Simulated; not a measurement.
# I2, r2SCAN: a self-consistent calculation at fixed positions

Program: an electronic-structure code (development build), plane waves with its own PAW datasets. The system is an isolated atom, molecule or cluster in a periodic box.

## Input

Lengths are in Å, energies in eV and positions fractional. Keys for the starting density, mixing and convergence are left out.

```yaml
crystal:
  lattice:
    - [12.288694, 0.0, 0.0]
    - [0.0, 10.247905, 0.0]
    - [0.0, 0.0, 11.388084]
  atoms:
    - { symbol: I, position: [0.923516, 0.890386, 0.887617] }
    - { symbol: I, position: [0.773465, 0.082788, 0.758997] }
kpoints:
  mp_grid: { grid: [1, 1, 1], shift: [0.0, 0.0, 0.0] }
magnetization:
  spin_polarized: false
scf:
  occupations: { method: cold, width: 0.0148 }
  lower_state_search: "off"
hamiltonian:
  pseudopotentials: { kind: paw }
  xc: r2scan
basis:
  ecutwfc: 500
```

## Result

- Free energy: -15055.0250 eV per cell, -7527.5125 eV per atom (its zero depends on the PAW datasets)
- Energy extrapolated to zero smearing: -15055.0250 eV per cell
- Valence electrons: 34
- k-points at the start of the run: 1
- Spin: not polarised

Electrons near each atom are the smooth valence density's integral over a sphere (radii in Å: I 1.40). The spheres may overlap, only waves up to 11 Å⁻¹ are summed, and the values aren't ionic charges.

| Atom | Electrons |
|---|---|
| I 1 | 14.89 |
| I 2 | 14.89 |

Long-wave Fourier components of the smooth valence density, as its integral over the cell times exp(-iG·r), in electrons:

| h k l | d, Å | Re | Im |
|---|---|---|---|
| 1 0 0 | 12.289 | 16.9 | 23.8 |
| 0 0 1 | 11.388 | 13.3 | 26.8 |
| 0 1 0 | 10.248 | 26.5 | 2.24 |
| 1 0 1 | 8.353 | -9.53 | 17.8 |
| 1 0 -1 | 8.353 | 30.8 | -4.92 |
| 1 1 0 | 7.870 | 15.6 | 26.4 |
| 1 -1 0 | 7.870 | 9.64 | 11.4 |
| 0 1 1 | 7.618 | 11.1 | 28.0 |
| 0 1 -1 | 7.618 | 8.60 | -14.2 |
| 1 1 1 | 6.475 | -15.6 | 24.0 |
| 1 1 -1 | 6.475 | 25.5 | -1.89 |
| 1 -1 1 | 6.475 | -1.12 | 2.60 |
| 1 -1 -1 | 6.475 | 22.6 | -5.60 |
| 2 0 0 | 6.144 | -5.67 | 16.4 |

This state isn't known to be the ground state.
